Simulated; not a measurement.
# Cs2P2Na2, HSE06: a self-consistent calculation at fixed positions

Program: an electronic-structure code (development build), plane waves with its own PAW datasets. The cell is a known structure type with other elements put in, at an estimated volume. It was generated, and needn't be a real material.

## Input

Lengths are in Å, energies in eV and positions fractional. Keys for the starting density, mixing and convergence are left out.

```yaml
crystal:
  lattice:
    - [4.874731, 0.0, 0.0]
    - [0.0, 4.874731, 0.0]
    - [0.0, 0.0, 7.90019]
  atoms:
    - { symbol: Cs, position: [0.25, 0.25, 0.65] }
    - { symbol: Cs, position: [0.75, 0.75, 0.35] }
    - { symbol: P, position: [0.25, 0.25, 0.21] }
    - { symbol: P, position: [0.75, 0.75, 0.79] }
    - { symbol: Na, position: [0.75, 0.25, 0.0] }
    - { symbol: Na, position: [0.25, 0.75, 0.0] }
kpoints:
  mp_grid: { grid: [2, 2, 2], shift: [0, 0, 0] }
magnetization:
  spin_polarized: false
scf:
  occupations: { method: cold, width: 0.0187 }
hamiltonian:
  pseudopotentials: { kind: paw }
  xc: hse06
basis:
  ecutwfc: 420
```

## Result

The hybrid ran on the mesh above. Its free energy and density were then corrected to a 4×4×3 mesh, by adding the change that a PBE run showed between the two meshes.

- Free energy: -15836.8081 eV per cell, -2639.4680 eV per atom (its zero depends on the PAW datasets)
- Valence electrons: 46
- k-points at the start of the run: 6
- Spin: not polarised

Electrons near each atom are the smooth valence density's integral over a sphere (radii in Å: Cs 1.40, P 1.39, Na 1.40). The spheres may overlap, only waves up to 11 Å⁻¹ are summed, and the values aren't ionic charges.

| Atom | Electrons |
|---|---|
| Cs 1 | 6.70 |
| Cs 2 | 6.70 |
| P 3 | 4.18 |
| P 4 | 4.18 |
| Na 5 | 8.32 |
| Na 6 | 8.32 |

Long-wave Fourier components of the smooth valence density, as its integral over the cell times exp(-iG·r), in electrons:

| h k l | d, Å | Re | Im |
|---|---|---|---|
| 0 0 1 | 7.900 | 10.4 | 0.00 |
| 0 1 1 | 4.149 | 1.87 | 0.00 |
| 0 1 -1 | 4.149 | -1.87 | 0.00 |
| 1 0 1 | 4.149 | 1.87 | 0.00 |
| 1 0 -1 | 4.149 | -1.87 | 0.00 |
| 0 0 2 | 3.950 | 6.69 | 0.00 |
| 1 1 0 | 3.447 | 1.63 | 0.00 |
| 1 -1 0 | 3.447 | -1.63 | 0.00 |
| 1 1 1 | 3.159 | 16.5 | 0.00 |
| 1 1 -1 | 3.159 | 16.5 | 0.00 |
| 1 -1 1 | 3.159 | -16.5 | 0.00 |
| 1 -1 -1 | 3.159 | -16.5 | 0.00 |
| 0 1 2 | 3.069 | -7.71 | 0.00 |
| 0 1 -2 | 3.069 | 7.71 | 0.00 |

This state isn't known to be the ground state.
